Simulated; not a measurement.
# As4Te5, PBEsol with spin-orbit coupling: a self-consistent calculation at fixed positions

Program: an electronic-structure code (development build), plane waves with its own PAW datasets. The cell is a crystal's, with a point defect. It was generated, and needn't be a real material.

## Input

Lengths are in Å, energies in eV and positions fractional. Keys for the starting density, mixing and convergence are left out.

```yaml
crystal:
  lattice:
    - [0.039496, 4.108727, -0.067975]
    - [7.315818, -1.983845, -0.076432]
    - [1.044043, 0.175316, -9.716599]
  atoms:
    - { symbol: As, position: [0.6067, 0.227551, 0.555168] }
    - { symbol: As, position: [0.383371, 0.78024, 0.438652] }
    - { symbol: As, position: [0.202631, 0.413297, 0.858144] }
    - { symbol: As, position: [0.803725, 0.595373, 0.127141] }
    - { symbol: Te, position: [0.048797, 0.058592, 0.713179] }
    - { symbol: Te, position: [0.993958, 0.9456, 0.287936] }
    - { symbol: Te, position: [0.773527, 0.55701, 0.656522] }
    - { symbol: Te, position: [0.237302, 0.448229, 0.334494] }
    - { symbol: Te, position: [0.628469, 0.253125, 0.037969] }
kpoints:
  mp_grid: { grid: [5, 3, 2], shift: [0.0, 0.0, 0.5] }
magnetization:
  noncollinear: true
  spin_orbit: true
scf:
  occupations: { method: fermi_dirac }
hamiltonian:
  pseudopotentials: { kind: paw_fr }
  xc: pbesol
basis:
  ecutwfc: 420
```

## Result

- Free energy: -53771.7570 eV per cell, -5974.6397 eV per atom (its zero depends on the PAW datasets)
- Energy extrapolated to zero smearing: -53771.7055 eV per cell
- Valence electrons: 140
- k-points at the start of the run: 15
- Spin: spinor wavefunctions, with every site's spin moment under 0.01 μB

Electrons near each atom are the smooth valence density's integral over a sphere (radii in Å: As 1.40, Te 1.40). The spheres may overlap, only waves up to 11 Å⁻¹ are summed, and the values aren't ionic charges.

| Atom | Electrons |
|---|---|
| As 1 | 13.79 |
| As 2 | 13.80 |
| As 3 | 13.70 |
| As 4 | 13.62 |
| Te 5 | 13.98 |
| Te 6 | 14.03 |
| Te 7 | 14.02 |
| Te 8 | 13.95 |
| Te 9 | 14.01 |

Long-wave Fourier components of the smooth valence density, as its integral over the cell times exp(-iG·r), in electrons:

| h k l | d, Å | Re | Im |
|---|---|---|---|
| 0 0 1 | 9.696 | -16.0 | -3.60 |
| 0 1 0 | 7.281 | -19.0 | -13.7 |
| 0 1 1 | 6.194 | 6.93 | -13.5 |
| 0 1 -1 | 5.510 | -29.3 | -11.3 |
| 0 0 2 | 4.848 | -6.70 | -5.85 |
| 0 1 2 | 4.282 | -9.94 | -8.48 |
| 1 0 0 | 3.968 | 6.60 | 4.45 |
| 1 -1 0 | 3.937 | 7.56 | -11.8 |
| 0 1 -2 | 3.827 | 0.12 | -10.1 |
| 1 0 1 | 3.760 | 4.81 | 10.9 |
| 1 -1 -1 | 3.649 | 3.31 | -8.52 |
| 1 -1 1 | 3.646 | 5.83 | -3.41 |
| 0 2 0 | 3.641 | 10.5 | -0.07 |
| 1 0 -1 | 3.591 | 8.97 | 6.78 |

This state isn't known to be the ground state.
